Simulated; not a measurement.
# Hg2S4Cd, a composed functional: a self-consistent calculation at fixed positions

Program: an electronic-structure code (development build), plane waves with its own PAW datasets. The cell is a crystal's, with a point defect. It was generated, and needn't be a real material.

## Input

Lengths are in Å, energies in eV and positions fractional. Keys for the starting density, mixing and convergence are left out.

```yaml
crystal:
  lattice:
    - [0.035622, 0.052457, 4.676646]
    - [6.197326, -6.023496, 2.316006]
    - [6.048064, 5.909856, -2.221562]
  atoms:
    - { symbol: Hg, position: [0.057554, 0.980307, 0.027805] }
    - { symbol: S, position: [0.394565, 0.998133, 0.299456] }
    - { symbol: S, position: [0.553257, 0.265068, 0.966444] }
    - { symbol: S, position: [0.17287, 0.985365, 0.701266] }
    - { symbol: S, position: [0.908497, 0.698276, 0.056887] }
    - { symbol: Cd, position: [0.781443, 0.498511, 0.528117] }
    - { symbol: Hg, position: [0.112581, 0.354368, 0.250334] }
kpoints:
  mp_grid: { grid: [3, 1, 1], shift: [0, 0, 0] }
magnetization:
  spin_polarized: false
scf:
  occupations: { method: fermi_dirac, width: 0.0246 }
hamiltonian:
  pseudopotentials: { kind: paw }
  xc:
    exchange: pbe
    correlation: pbe
    exx: { coeff: 0.15, omega: 0.249 }
total_charge: 1
basis:
  ecutwfc: 420
```

## Result

The hybrid ran on the mesh above. Its free energy and density were then corrected to a 4×2×2 mesh, by adding the change that a PBE run showed between the two meshes.

- Free energy: -39486.5896 eV per cell, -5640.9414 eV per atom (its zero depends on the PAW datasets)
- Valence electrons: 83
- k-points at the start of the run: 2
- Spin: not polarised

Electrons near each atom are the smooth valence density's integral over a sphere (radii in Å: Hg 1.40, S 1.32, Cd 1.40). The spheres may overlap, only waves up to 11 Å⁻¹ are summed, and the values aren't ionic charges.

| Atom | Electrons |
|---|---|
| Hg 1 | 18.31 |
| S 2 | 4.82 |
| S 3 | 4.74 |
| S 4 | 4.67 |
| S 5 | 4.75 |
| Cd 6 | 18.39 |
| Hg 7 | 18.25 |

Long-wave Fourier components of the smooth valence density, as its integral over the cell times exp(-iG·r), in electrons:

| h k l | d, Å | Re | Im |
|---|---|---|---|
| 0 1 0 | 8.646 | -2.96 | -12.4 |
| 0 0 1 | 8.483 | 7.01 | -19.3 |
| 0 1 1 | 6.121 | 18.5 | 6.80 |
| 0 1 -1 | 5.991 | 40.6 | -3.16 |
| 1 1 0 | 4.391 | -5.56 | -22.6 |
| 1 0 0 | 4.390 | 28.0 | -2.40 |
| 1 0 -1 | 4.345 | 23.4 | -4.76 |
| 0 2 0 | 4.323 | 27.8 | 18.3 |
| 1 1 -1 | 4.322 | 17.2 | 0.97 |
| 0 0 2 | 4.241 | 14.1 | -11.5 |
| 0 2 1 | 3.886 | 4.09 | 5.71 |
| 0 1 2 | 3.841 | 5.75 | 12.9 |
| 0 2 -1 | 3.818 | -22.4 | -2.47 |
| 0 1 -2 | 3.776 | -2.84 | 11.4 |

This state isn't known to be the ground state.
